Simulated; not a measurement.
# Ge2O4, r2SCAN: a self-consistent calculation at fixed positions

Program: an electronic-structure code (development build), plane waves with its own PAW datasets. The cell matches entry 9009080 of the Crystallography Open Database, at 0.994 times its volume per atom.

## Input

Lengths are in Å, energies in eV and positions fractional. Keys for the starting density, mixing and convergence are left out.

```yaml
crystal:
  lattice:
    - [4.38553513, 0.0, 0.0]
    - [0.0, 4.38553513, 0.0]
    - [0.0, 0.0, 2.85284299]
  atoms:
    - { symbol: Ge, position: [0.0, 0.0, 0.0] }
    - { symbol: Ge, position: [0.5, 0.5, 0.5] }
    - { symbol: O, position: [0.307, 0.307, 0.0] }
    - { symbol: O, position: [0.193, 0.807, 0.5] }
    - { symbol: O, position: [0.693, 0.693, 0.0] }
    - { symbol: O, position: [0.807, 0.193, 0.5] }
kpoints:
  mp_grid: { grid: [4, 4, 6], shift: [0.0, 0.0, 0.5] }
magnetization:
  spin_polarized: false
scf:
  occupations: { method: fermi_dirac }
  lower_state_search: "off"
hamiltonian:
  pseudopotentials: { kind: paw }
  xc: r2scan
basis:
  ecutwfc: 500
```

## Result

- Free energy: -10880.6330 eV per cell, -1813.4388 eV per atom (its zero depends on the PAW datasets)
- Energy extrapolated to zero smearing: -10880.6330 eV per cell
- Valence electrons: 52
- k-points at the start of the run: 18
- Spin: not polarised

Electrons near each atom are the smooth valence density's integral over a sphere (radii in Å: Ge 1.40, O 0.95). The spheres may overlap, only waves up to 11 Å⁻¹ are summed, and the values aren't ionic charges.

| Atom | Electrons |
|---|---|
| Ge 1 | 14.59 |
| Ge 2 | 14.59 |
| O 3 | 5.89 |
| O 4 | 5.89 |
| O 5 | 5.89 |
| O 6 | 5.89 |

Long-wave Fourier components of the smooth valence density, as its integral over the cell times exp(-iG·r), in electrons:

| h k l | d, Å | Re | Im |
|---|---|---|---|
| 1 1 0 | 3.101 | 21.4 | 0.00 |
| 1 -1 0 | 3.101 | 21.4 | 0.00 |
| 0 1 1 | 2.391 | 11.3 | 0.00 |
| 0 1 -1 | 2.391 | 11.3 | 0.00 |
| 1 0 1 | 2.391 | 11.3 | 0.00 |
| 1 0 -1 | 2.391 | 11.3 | 0.00 |
| 0 2 0 | 2.193 | 5.42 | 0.00 |
| 2 0 0 | 2.193 | 5.42 | 0.00 |
| 1 1 1 | 2.099 | -11.6 | 0.00 |
| 1 1 -1 | 2.099 | -11.6 | 0.00 |
| 1 -1 1 | 2.099 | 11.6 | 0.00 |
| 1 -1 -1 | 2.099 | 11.6 | 0.00 |
| 1 2 0 | 1.961 | 7.41 | 0.00 |
| 1 -2 0 | 1.961 | -7.41 | 0.00 |

This state isn't known to be the ground state.
